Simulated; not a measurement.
# FeCo, PBE: a self-consistent calculation at fixed positions

Program: an electronic-structure code (development build), plane waves with its own PAW datasets. The cell is a known structure type with other elements put in, at an estimated volume. It was generated, and needn't be a real material.

## Input

Lengths are in Å, energies in eV and positions fractional. Keys for the starting density, mixing and convergence are left out.

```yaml
crystal:
  lattice:
    - [2.78217183, 0.0, 0.0]
    - [0.0, 2.78217183, 0.0]
    - [0.0, 0.0, 2.78217183]
  atoms:
    - { symbol: Fe, position: [0.0, 0.0, 0.0], spin: 2.87, spin_axis: [0.0, 0.0, 1.0] }
    - { symbol: Co, position: [0.5, 0.5, 0.5], spin: 2.15, spin_axis: [0.24251, 0.0, 0.97015] }
kpoints:
  mp_grid: { grid: [6, 6, 6], shift: [0.0, 0.0, 0.0] }
magnetization:
  noncollinear: true
  spin_orbit: false
scf:
  occupations: { method: gaussian, width: 0.0502 }
hamiltonian:
  pseudopotentials: { kind: paw }
  xc: pbe
basis:
  ecutwfc: 420
```

## Result

The moments were held by a constraint that the input above leaves out: spin_locking {"lock_directions": true}.

- Free energy: -9606.6526 eV per cell, -4803.3263 eV per atom (its zero depends on the PAW datasets)
- Energy extrapolated to zero smearing: -9606.6516 eV per cell
- Valence electrons: 33
- k-points at the start of the run: 20
- Spin: spinor wavefunctions
- Total spin moment of the cell: about (0.4, 0.0, 4.6) μB

Electrons near each atom are the smooth valence density's integral over a sphere (radii in Å: Fe 1.40, Co 1.39). The spheres may overlap, only waves up to 11 Å⁻¹ are summed, and the values aren't ionic charges. The spin moments are the program's own, under a smooth weight round each atom that overlaps its neighbours', so an atom can show some of a neighbour's spin and they needn't add up to the total.

| Atom | Electrons | Spin moment (x, y, z), μB |
|---|---|---|
| Fe 1 | 16.04 | 0.01, 0.00, 2.75 |
| Co 2 | 17.07 | 0.42, 0.00, 1.82 |

Long-wave Fourier components of the smooth valence density, as its integral over the cell times exp(-iG·r), in electrons:

| h k l | d, Å | Re | Im |
|---|---|---|---|
| 0 0 1 | 2.782 | -1.17 | 0.00 |
| 0 1 0 | 2.782 | -1.17 | 0.00 |
| 1 0 0 | 2.782 | -1.17 | 0.00 |
| 0 1 1 | 1.967 | 17.6 | 0.00 |
| 0 1 -1 | 1.967 | 17.6 | 0.00 |
| 1 0 1 | 1.967 | 17.6 | 0.00 |
| 1 0 -1 | 1.967 | 17.6 | 0.00 |
| 1 1 0 | 1.967 | 17.6 | 0.00 |
| 1 -1 0 | 1.967 | 17.6 | 0.00 |
| 1 1 1 | 1.606 | -1.14 | 0.00 |
| 1 1 -1 | 1.606 | -1.14 | 0.00 |
| 1 -1 1 | 1.606 | -1.14 | 0.00 |
| 1 -1 -1 | 1.606 | -1.14 | 0.00 |
| 0 0 2 | 1.391 | 11.6 | 0.00 |
